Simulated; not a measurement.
# Bi2Ca2Pb2, PBE: a self-consistent calculation at fixed positions

Program: an electronic-structure code (development build), plane waves with its own PAW datasets. The cell is a known structure type with other elements put in, at an estimated volume. It was generated, and needn't be a real material.

## Input

Lengths are in Å, energies in eV and positions fractional. Keys for the starting density, mixing and convergence are left out.

```yaml
crystal:
  lattice:
    - [5.066884, 0.0, 0.0]
    - [-2.533442, 4.388052, 0.0]
    - [0.0, 0.0, 7.603939]
  atoms:
    - { symbol: Bi, position: [0.3333, 0.6667, 0.25] }
    - { symbol: Bi, position: [0.6666, 0.3333, 0.75] }
    - { symbol: Ca, position: [0.0, 0.0, 0.0] }
    - { symbol: Ca, position: [0.0, 0.0, 0.5] }
    - { symbol: Pb, position: [0.3333, 0.6667, 0.75] }
    - { symbol: Pb, position: [0.6666, 0.3333, 0.25] }
kpoints:
  mp_grid: { grid: [4, 4, 3], shift: [0.0, 0.0, 0.5] }
magnetization:
  spin_polarized: false
scf:
  occupations: { method: fermi_dirac }
  lower_state_search: "off"
hamiltonian:
  pseudopotentials: { kind: paw }
  xc: pbe
basis:
  ecutwfc: 420
```

## Result

- Free energy: -52240.3582 eV per cell, -8706.7264 eV per atom (its zero depends on the PAW datasets)
- Energy extrapolated to zero smearing: -52240.2833 eV per cell
- Valence electrons: 78
- k-points at the start of the run: 14
- Spin: not polarised

Electrons near each atom are the smooth valence density's integral over a sphere (radii in Å: Bi 1.40, Ca 1.40, Pb 1.40). The spheres may overlap, only waves up to 11 Å⁻¹ are summed, and the values aren't ionic charges.

| Atom | Electrons |
|---|---|
| Bi 1 | 12.99 |
| Bi 2 | 12.99 |
| Ca 3 | 8.43 |
| Ca 4 | 8.43 |
| Pb 5 | 12.19 |
| Pb 6 | 12.19 |

Long-wave Fourier components of the smooth valence density, as its integral over the cell times exp(-iG·r), in electrons:

| h k l | d, Å | Re | Im |
|---|---|---|---|
| 0 1 0 | 4.388 | -6.64 | 0.00 |
| 1 0 0 | 4.388 | -6.65 | -0.01 |
| 1 -1 0 | 4.388 | -6.65 | -0.01 |
| 0 0 2 | 3.802 | -24.8 | 0.00 |
| 0 1 1 | 3.801 | 1.02 | 0.00 |
| 0 1 -1 | 3.801 | -1.02 | 0.00 |
| 1 0 1 | 3.801 | -1.02 | 0.00 |
| 1 0 -1 | 3.801 | 1.02 | 0.00 |
| 1 -1 1 | 3.801 | 1.02 | 0.00 |
| 1 -1 -1 | 3.801 | -1.02 | 0.00 |
| 0 1 2 | 2.873 | 25.4 | 0.00 |
| 0 1 -2 | 2.873 | 25.4 | 0.00 |
| 1 0 2 | 2.873 | 25.4 | 0.00 |
| 1 0 -2 | 2.873 | 25.4 | 0.00 |

This state isn't known to be the ground state.
